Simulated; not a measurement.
# Cr2Te2, PBE: a self-consistent calculation at fixed positions

Program: an electronic-structure code (development build), plane waves with its own PAW datasets. The cell is a known structure type with other elements put in, at an estimated volume. It was generated, and needn't be a real material.

## Input

Lengths are in Å, energies in eV and positions fractional. Keys for the starting density, mixing and convergence are left out.

```yaml
crystal:
  lattice:
    - [5.98501577, 2.99250788, 2.99250788]
    - [2.99250788, 5.98501577, 2.99250788]
    - [2.99250788, 2.99250788, 5.98501577]
  atoms:
    - { symbol: Cr, position: [0.0, 0.0, 0.0], spin: 4.0 }
    - { symbol: Cr, position: [0.5, 0.5, 0.5], spin: 4.0 }
    - { symbol: Te, position: [0.25, 0.25, 0.25] }
    - { symbol: Te, position: [0.75, 0.75, 0.75] }
kpoints:
  mp_grid: { grid: [5, 5, 5], shift: [0.0, 0.0, 0.0] }
magnetization:
  spin_polarized: true
scf:
  occupations: { method: fermi_dirac, width: 0.0372 }
hamiltonian:
  pseudopotentials: { kind: paw }
  xc: pbe
basis:
  ecutwfc: 420
```

## Result

- Free energy: -20715.0082 eV per cell, -5178.7521 eV per atom (its zero depends on the PAW datasets)
- Energy extrapolated to zero smearing: -20715.0015 eV per cell
- Valence electrons: 60
- k-points at the start of the run: 19
- Spin: collinear
- Total spin moment of the cell: about 8.0 μB

Electrons near each atom are the smooth valence density's integral over a sphere (radii in Å: Cr 1.40, Te 1.40). The spheres may overlap, only waves up to 11 Å⁻¹ are summed, and the values aren't ionic charges. The spin moments are the program's own, from other spheres that don't overlap.

| Atom | Electrons | Spin moment, μB |
|---|---|---|
| Cr 1 | 12.80 | 3.88 |
| Cr 2 | 12.80 | 3.88 |
| Te 3 | 14.10 | -0.17 |
| Te 4 | 14.10 | -0.17 |

Long-wave Fourier components of the smooth valence density, as its integral over the cell times exp(-iG·r), in electrons:

| h k l | d, Å | Re | Im |
|---|---|---|---|
| 0 1 1 | 3.455 | -0.72 | 0.00 |
| 1 0 1 | 3.455 | -0.72 | 0.00 |
| 1 1 0 | 3.455 | -0.72 | 0.00 |
| 2 2 2 | 3.455 | -0.72 | 0.00 |
| 2 1 1 | 2.993 | 37.4 | 0.00 |
| 1 2 1 | 2.993 | 37.4 | 0.00 |
| 1 1 2 | 2.993 | 37.4 | 0.00 |
| 1 0 -1 | 2.116 | 27.1 | 0.00 |
| 1 -1 0 | 2.116 | 27.1 | 0.00 |
| 0 1 -1 | 2.116 | 27.1 | 0.00 |
| 3 2 3 | 2.116 | 27.1 | 0.00 |
| 3 3 2 | 2.116 | 27.1 | 0.00 |
| 2 3 3 | 2.116 | 27.1 | 0.00 |
| 2 0 0 | 1.805 | 1.68 | 0.00 |

This state isn't known to be the ground state.
